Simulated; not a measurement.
# Ni3S4, r2SCAN: a self-consistent calculation at fixed positions

Program: an electronic-structure code (development build), plane waves with its own PAW datasets. The cell is a known structure type with other elements put in, at an estimated volume. It was generated, and needn't be a real material.

## Input

Lengths are in Å, energies in eV and positions fractional. Keys for the starting density, mixing and convergence are left out.

```yaml
crystal:
  lattice:
    - [0.0, 3.414323, 0.0]
    - [2.904421, -1.707162, 4.910498]
    - [5.817413, 0.0, 0.0]
  atoms:
    - { symbol: Ni, position: [0.0, 0.0, 0.0] }
    - { symbol: Ni, position: [0.25, 0.5, 0.75] }
    - { symbol: Ni, position: [0.75, 0.5, 0.25] }
    - { symbol: S, position: [0.125, 0.25, 0.20833] }
    - { symbol: S, position: [0.875, 0.75, 0.79167] }
    - { symbol: S, position: [0.625, 0.25, 0.70833] }
    - { symbol: S, position: [0.375, 0.75, 0.29167] }
kpoints:
  mp_grid: { grid: [6, 4, 4], shift: [0.0, 0.5, 0.5] }
magnetization:
  spin_polarized: false
scf:
  occupations: { method: gaussian, width: 0.0294 }
  lower_state_search: "off"
hamiltonian:
  pseudopotentials: { kind: paw }
  xc: r2scan
basis:
  ecutwfc: 500
```

## Result

- Free energy: -21161.4592 eV per cell, -3023.0656 eV per atom (its zero depends on the PAW datasets)
- Energy extrapolated to zero smearing: -21161.4581 eV per cell
- Valence electrons: 78
- k-points at the start of the run: 48
- Spin: not polarised

Electrons near each atom are the smooth valence density's integral over a sphere (radii in Å: Ni 1.38, S 1.32). The spheres may overlap, only waves up to 11 Å⁻¹ are summed, and the values aren't ionic charges.

| Atom | Electrons |
|---|---|
| Ni 1 | 18.19 |
| Ni 2 | 18.11 |
| Ni 3 | 18.11 |
| S 4 | 5.40 |
| S 5 | 5.40 |
| S 6 | 5.52 |
| S 7 | 5.52 |

Long-wave Fourier components of the smooth valence density, as the integral over the cell of the density times exp(-iG·r), in electrons:

| h k l | d, Å | Re | Im |
|---|---|---|---|
| 0 0 1 | 5.007 | 16.0 | 0.00 |
| 0 1 1 | 5.003 | 16.0 | 0.00 |
| 0 1 0 | 4.910 | -16.0 | 0.00 |
| 1 0 0 | 3.225 | 14.0 | 0.00 |
| 1 -1 0 | 3.225 | 14.0 | 0.00 |
| 1 -1 -1 | 2.945 | 35.4 | 0.00 |
| 1 0 1 | 2.945 | 35.4 | 0.00 |
| 0 1 2 | 2.909 | 35.3 | 0.00 |
| 0 1 -1 | 2.854 | 13.2 | 0.00 |
| 0 2 1 | 2.852 | 13.2 | 0.00 |
| 1 0 -1 | 2.526 | -6.07 | 0.00 |
| 1 -1 1 | 2.526 | -6.07 | 0.00 |
| 1 -2 -1 | 2.525 | -18.6 | 0.00 |
| 1 1 1 | 2.525 | -18.6 | 0.00 |

This state isn't known to be the ground state. Spin polarisation was switched off, and a magnetic state may lie much lower.
